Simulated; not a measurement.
# NBa2H, a composed functional: a self-consistent calculation at fixed positions

Program: an electronic-structure code (development build), plane waves with its own PAW datasets. The cell is disordered. It was generated, and needn't be a real material.

## Input

Lengths are in Å, energies in eV and positions fractional. Keys for the starting density, mixing and convergence are left out.

```yaml
crystal:
  lattice:
    - [4.065909, 0.282608, -0.32545]
    - [0.068578, 4.758641, 0.016391]
    - [0.078366, -0.504756, 5.300973]
  atoms:
    - { symbol: "N", position: [0.196983, 0.157527, 0.24718] }
    - { symbol: Ba, position: [0.681529, 0.006774, 0.912605] }
    - { symbol: Ba, position: [0.6752, 0.522948, 0.40418] }
    - { symbol: H, position: [0.205464, 0.668611, 0.818763] }
kpoints:
  mp_grid: { grid: [5, 4, 4], shift: [0.0, 0.5, 0.0] }
magnetization:
  spin_polarized: false
scf:
  occupations: { method: fermi_dirac }
  lower_state_search: "off"
hamiltonian:
  pseudopotentials: { kind: paw }
  xc: { exchange: rpbe, correlation: pbe }
basis:
  ecutwfc: 420
```

## Result

- Free energy: -12319.8268 eV per cell, -3079.9567 eV per atom (its zero depends on the PAW datasets)
- Energy extrapolated to zero smearing: -12319.8161 eV per cell
- Valence electrons: 26
- k-points at the start of the run: 40
- Spin: not polarised

Electrons near each atom are the smooth valence density's integral over a sphere (radii in Å: N 1.02, Ba 1.40, H 0.66). The spheres may overlap, only waves up to 11 Å⁻¹ are summed, and the values aren't ionic charges.

| Atom | Electrons |
|---|---|
| N 1 | 4.53 |
| Ba 2 | 7.44 |
| Ba 3 | 7.42 |
| H 4 | 0.61 |

Long-wave Fourier components of the smooth valence density, as its integral over the cell times exp(-iG·r), in electrons:

| h k l | d, Å | Re | Im |
|---|---|---|---|
| 0 0 1 | 5.293 | 0.66 | -4.18 |
| 0 1 0 | 4.725 | 2.19 | -2.36 |
| 1 0 0 | 4.066 | -2.88 | 4.32 |
| 0 1 -1 | 3.685 | 11.5 | -2.91 |
| 0 1 1 | 3.384 | 3.27 | 1.57 |
| 1 0 -1 | 3.329 | 2.94 | 0.59 |
| 1 1 0 | 3.207 | -1.96 | -2.35 |
| 1 0 1 | 3.129 | -2.37 | -1.15 |
| 1 -1 0 | 2.971 | 2.97 | -0.30 |
| 1 1 -1 | 2.885 | 4.80 | 3.93 |
| 0 0 2 | 2.646 | -1.34 | 5.27 |
| 1 1 1 | 2.619 | -6.77 | 5.50 |
| 1 -1 1 | 2.599 | -5.72 | -1.17 |
| 1 -1 -1 | 2.583 | 0.75 | 8.46 |

This state isn't known to be the ground state.
